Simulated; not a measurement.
# C2BF5, PBE0: a self-consistent calculation at fixed positions

Program: an electronic-structure code (development build), plane waves with its own PAW datasets. The system is an isolated atom, molecule or cluster in a periodic box.

## Input

Lengths are in Å, energies in eV and positions fractional. Keys for the starting density, mixing and convergence are left out.

```yaml
crystal:
  lattice:
    - [13.261196, 0.0, 0.0]
    - [0.0, 12.55236, 0.0]
    - [0.0, 0.0, 14.469179]
  atoms:
    - { symbol: C, position: [0.5730269, 0.519090412, 0.416661565], spin: 0.125 }
    - { symbol: B, position: [0.513786138, 0.475146996, 0.506687046], spin: 0.125 }
    - { symbol: C, position: [0.459322492, 0.434487645, 0.585068692], spin: 0.125 }
    - { symbol: F, position: [0.64091846, 0.44368511, 0.393797571], spin: 0.125 }
    - { symbol: F, position: [0.621689435, 0.607332192, 0.443828453], spin: 0.125 }
    - { symbol: F, position: [0.514684351, 0.536262164, 0.346639095], spin: 0.125 }
    - { symbol: F, position: [0.35908154, 0.435807342, 0.582688021], spin: 0.125 }
    - { symbol: F, position: [0.50756401, 0.392667808, 0.653360905], spin: 0.125 }
kpoints:
  mp_grid: { grid: [1, 1, 1], shift: [0, 0, 0] }
magnetization:
  spin_polarized: true
scf:
  occupations: { method: fermi_dirac }
hamiltonian:
  pseudopotentials: { kind: paw }
  xc: pbe0
basis:
  ecutwfc: 420
total_charge: -1
```

## Result

- Free energy: -4694.8114 eV per cell, -586.8514 eV per atom (its zero depends on the PAW datasets)
- Energy extrapolated to zero smearing: -4694.8101 eV per cell
- Valence electrons: 47
- k-points at the start of the run: 1
- Spin: collinear
- Total spin moment of the cell: about 1.0 μB

Electrons near each atom are the smooth valence density's integral over a sphere (radii in Å: C 1.06, B 1.15, F 0.96). The spheres may overlap, only waves up to 11 Å⁻¹ are summed, and the values aren't ionic charges. The spin moments are the program's own, from other spheres that don't overlap.

| Atom | Electrons | Spin moment, μB |
|---|---|---|
| C 1 | 5.85 | -0.01 |
| B 2 | 3.44 | 0.18 |
| C 3 | 5.40 | -0.04 |
| F 4 | 6.90 | 0.01 |
| F 5 | 6.90 | 0.01 |
| F 6 | 6.95 | 0.02 |
| F 7 | 6.90 | 0.01 |
| F 8 | 6.94 | 0.01 |

Long-wave Fourier components of the smooth valence density, as its integral over the cell times exp(-iG·r), in electrons:

| h k l | d, Å | Re | Im |
|---|---|---|---|
| 0 0 1 | 14.469 | -36.2 | -3.00 |
| 1 0 0 | 13.261 | -38.2 | 6.78 |
| 0 1 0 | 12.552 | -41.2 | -5.21 |
| 1 0 1 | 9.776 | 38.0 | -3.58 |
| 1 0 -1 | 9.776 | 19.7 | -7.27 |
| 0 1 1 | 9.482 | 38.9 | 6.85 |
| 0 1 -1 | 9.482 | 24.5 | -0.52 |
| 1 1 0 | 9.116 | 29.8 | -1.24 |
| 1 -1 0 | 9.116 | 37.2 | -10.1 |
| 1 1 1 | 7.713 | -36.6 | -1.83 |
| 1 1 -1 | 7.713 | -6.94 | 5.42 |
| 1 -1 1 | 7.713 | -30.4 | 5.37 |
| 1 -1 -1 | 7.713 | -27.2 | 8.81 |
| 0 0 2 | 7.235 | 11.7 | 4.66 |

This state isn't known to be the ground state.
